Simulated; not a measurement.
# RbF3V, PBE0: a self-consistent calculation at fixed positions

Program: an electronic-structure code (development build), plane waves with its own PAW datasets. The cell is strained, with displaced atoms. It was generated, and needn't be a real material.

## Input

Lengths are in Å, energies in eV and positions fractional. Keys for the starting density, mixing and convergence are left out.

```yaml
crystal:
  lattice:
    - [4.381152, 0.089171, -0.048102]
    - [0.089171, 4.087388, -0.034948]
    - [-0.048102, -0.034948, 4.321534]
  atoms:
    - { symbol: Rb, position: [0.992825, 0.001989, 0.009945] }
    - { symbol: F, position: [0.495497, 0.487795, 0.997826] }
    - { symbol: F, position: [0.997743, 0.501514, 0.483628] }
    - { symbol: F, position: [0.503906, 0.999343, 0.502717] }
    - { symbol: V, position: [0.496801, 0.501548, 0.500388], spin: 2.0 }
kpoints:
  mp_grid: { grid: [4, 5, 4], shift: [0, 0, 0] }
magnetization:
  spin_polarized: true
scf:
  occupations: { method: fermi_dirac }
hamiltonian:
  pseudopotentials: { kind: paw }
  xc: pbe0
basis:
  ecutwfc: 420
```

## Result

- Free energy: -8612.3716 eV per cell, -1722.4743 eV per atom (its zero depends on the PAW datasets)
- Energy extrapolated to zero smearing: -8612.3716 eV per cell
- Valence electrons: 43
- k-points at the start of the run: 42
- Spin: collinear
- Total spin moment of the cell: about 3.0 μB

Electrons near each atom are the smooth valence density's integral over a sphere (radii in Å: Rb 1.40, F 0.96, V 1.40). The spheres may overlap, only waves up to 11 Å⁻¹ are summed, and the values aren't ionic charges. The spin moments are the program's own, from other spheres that don't overlap.

| Atom | Electrons | Spin moment, μB |
|---|---|---|
| Rb 1 | 7.47 | 0.00 |
| F 2 | 6.75 | 0.02 |
| F 3 | 6.74 | 0.02 |
| F 4 | 6.78 | 0.03 |
| V 5 | 12.05 | 2.25 |

Long-wave Fourier components of the smooth valence density, as its integral over the cell times exp(-iG·r), in electrons:

| h k l | d, Å | Re | Im |
|---|---|---|---|
| 1 0 0 | 4.377 | -10.5 | 0.13 |
| 0 0 1 | 4.320 | -10.5 | -0.81 |
| 0 1 0 | 4.084 | -10.4 | -0.37 |
| 1 0 -1 | 3.109 | 7.25 | 1.04 |
| 1 1 0 | 3.051 | 7.08 | 0.91 |
| 1 0 1 | 3.042 | 7.13 | -1.05 |
| 0 1 -1 | 2.992 | 6.94 | -0.95 |
| 0 1 1 | 2.945 | 6.82 | -0.32 |
| 1 -1 0 | 2.926 | 6.77 | 0.24 |
| 1 1 -1 | 2.524 | 10.7 | 0.16 |
| 1 1 1 | 2.461 | 10.4 | 0.77 |
| 1 -1 -1 | 2.426 | 10.3 | -0.62 |
| 1 -1 1 | 2.419 | 10.2 | 0.01 |
| 2 0 0 | 2.189 | 22.0 | 0.63 |

This state isn't known to be the ground state. A hybrid can settle in a wrong state on a partly filled d or f shell, so these values are doubtful.
